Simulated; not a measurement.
# Bi2C2O8, r2SCAN: a self-consistent calculation at fixed positions

Program: an electronic-structure code (development build), plane waves with its own PAW datasets. The cell is a known structure type with other elements put in, at an estimated volume. It was generated, and needn't be a real material.

## Input

Lengths are in Å, energies in eV and positions fractional. Keys for the starting density, mixing and convergence are left out.

```yaml
crystal:
  lattice:
    - [4.855127, 0.0, 0.0]
    - [0.0, 5.919407, 0.0]
    - [-0.056253, 0.0, 5.098389]
  atoms:
    - { symbol: Bi, position: [0.5, 0.6833, 0.25] }
    - { symbol: Bi, position: [0.5, 0.3167, 0.75] }
    - { symbol: C, position: [0.0, 0.1823, 0.25] }
    - { symbol: C, position: [0.0, 0.8177, 0.75] }
    - { symbol: O, position: [0.2547, 0.3772, 0.4005] }
    - { symbol: O, position: [0.7453, 0.3772, 0.0995] }
    - { symbol: O, position: [0.7453, 0.6228, 0.5995] }
    - { symbol: O, position: [0.2547, 0.6228, 0.9005] }
    - { symbol: O, position: [0.2171, 0.8955, 0.436] }
    - { symbol: O, position: [0.7829, 0.8955, 0.064] }
    - { symbol: O, position: [0.7829, 0.1045, 0.564] }
    - { symbol: O, position: [0.2171, 0.1045, 0.936] }
kpoints:
  mp_grid: { grid: [4, 3, 4], shift: [0.0, 0.5, 0.5] }
magnetization:
  spin_polarized: false
scf:
  occupations: { method: methfessel_paxton, width: 0.0317 }
  lower_state_search: "off"
hamiltonian:
  pseudopotentials: { kind: paw }
  xc: r2scan
basis:
  ecutwfc: 500
```

## Result

- Free energy: -29847.2294 eV per cell, -2487.2691 eV per atom (its zero depends on the PAW datasets)
- Energy extrapolated to zero smearing: -29847.2291 eV per cell
- Valence electrons: 86
- k-points at the start of the run: 16
- Spin: not polarised

Electrons near each atom are the smooth valence density's integral over a sphere (radii in Å: Bi 1.40, C 1.06, O 0.95). The spheres may overlap, only waves up to 11 Å⁻¹ are summed, and the values aren't ionic charges.

| Atom | Electrons |
|---|---|
| Bi 1 | 12.85 |
| Bi 2 | 12.85 |
| C 3 | 2.92 |
| C 4 | 2.92 |
| O 5 | 5.57 |
| O 6 | 5.57 |
| O 7 | 5.57 |
| O 8 | 5.57 |
| O 9 | 5.48 |
| O 10 | 5.48 |
| O 11 | 5.48 |
| O 12 | 5.48 |

Long-wave Fourier components of the smooth valence density, as its integral over the cell times exp(-iG·r), in electrons:

| h k l | d, Å | Re | Im |
|---|---|---|---|
| 0 1 0 | 5.919 | -5.49 | 0.00 |
| 1 0 0 | 4.855 | -12.5 | 0.00 |
| 0 1 1 | 3.863 | 9.64 | 0.00 |
| 0 1 -1 | 3.863 | -9.64 | 0.00 |
| 1 1 0 | 3.754 | 13.2 | 0.00 |
| 1 -1 0 | 3.754 | 13.2 | 0.00 |
| 1 1 -1 | 3.035 | 16.9 | 0.00 |
| 1 -1 -1 | 3.035 | -16.9 | 0.00 |
| 1 1 1 | 3.011 | -16.1 | 0.00 |
| 1 -1 1 | 3.011 | 16.1 | 0.00 |
| 0 2 0 | 2.960 | -7.74 | 0.00 |
| 0 2 1 | 2.560 | 2.98 | 0.00 |
| 0 2 -1 | 2.560 | -2.98 | 0.00 |
| 0 0 2 | 2.549 | -0.27 | 0.00 |

This state isn't known to be the ground state.
